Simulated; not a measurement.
# Se4Nb2Na2, PBE: a self-consistent calculation at fixed positions

Program: an electronic-structure code (development build), plane waves with its own PAW datasets. The cell is a known structure type with other elements put in, then strained and with its atoms displaced. It was generated, and needn't be a real material.

## Input

Lengths are in Å, energies in eV and positions fractional. Keys for the starting density, mixing and convergence are left out.

```yaml
crystal:
  lattice:
    - [1.77132, 3.068041, -0.00034]
    - [-1.770654, 3.067656, -0.001105]
    - [0.0033, -0.003599, 15.277829]
  atoms:
    - { symbol: Se, position: [0.389828, 0.294106, 0.152794] }
    - { symbol: Se, position: [0.694748, 0.762771, 0.629463] }
    - { symbol: Se, position: [0.33505, 0.421851, 0.372059] }
    - { symbol: Se, position: [0.670012, 0.676092, 0.851305] }
    - { symbol: Nb, position: [0.036966, 0.98774, 0.26337], spin: 1.0 }
    - { symbol: Nb, position: [0.004921, 0.932235, 0.755109], spin: 1.0 }
    - { symbol: Na, position: [0.05218, 0.051284, 0.011879] }
    - { symbol: Na, position: [0.095019, 0.941618, 0.498929] }
kpoints:
  mp_grid: { grid: [6, 6, 2], shift: [0.0, 0.0, 0.0] }
magnetization:
  spin_polarized: true
scf:
  occupations: { method: gaussian, width: 0.0171 }
hamiltonian:
  pseudopotentials: { kind: paw }
  xc: pbe
basis:
  ecutwfc: 420
```

## Result

- Free energy: -33959.5743 eV per cell, -4244.9468 eV per atom (its zero depends on the PAW datasets)
- Energy extrapolated to zero smearing: -33959.5743 eV per cell
- Valence electrons: 108
- k-points at the start of the run: 40
- Spin: collinear, with every site's spin moment under 0.01 μB

Electrons near each atom are the smooth valence density's integral over a sphere (radii in Å: Se 1.40, Nb 1.40, Na 1.40). The spheres may overlap, only waves up to 11 Å⁻¹ are summed, and the values aren't ionic charges.

| Atom | Electrons |
|---|---|
| Se 1 | 15.18 |
| Se 2 | 15.15 |
| Se 3 | 15.27 |
| Se 4 | 15.35 |
| Nb 5 | 11.35 |
| Nb 6 | 11.45 |
| Na 7 | 8.27 |
| Na 8 | 8.46 |

Long-wave Fourier components of the smooth valence density, as its integral over the cell times exp(-iG·r), in electrons:

| h k l | d, Å | Re | Im |
|---|---|---|---|
| 0 0 1 | 15.278 | -4.05 | -0.80 |
| 0 0 2 | 7.639 | -17.2 | 1.77 |
| 0 0 3 | 5.093 | -4.23 | -1.40 |
| 0 0 4 | 3.820 | -14.3 | -4.33 |
| 1 1 0 | 3.068 | 4.11 | 5.18 |
| 1 0 0 | 3.068 | 2.32 | -4.24 |
| 0 1 0 | 3.067 | 8.98 | 8.75 |
| 0 0 5 | 3.056 | 12.0 | -2.48 |
| 1 1 -1 | 3.008 | -22.2 | 2.73 |
| 1 0 1 | 3.008 | -30.2 | 6.56 |
| 1 0 -1 | 3.008 | 28.1 | -0.73 |
| 0 1 -1 | 3.008 | 31.7 | -13.6 |
| 1 1 1 | 3.007 | 20.5 | -17.9 |
| 0 1 1 | 3.007 | -29.2 | -3.56 |

This state isn't known to be the ground state.
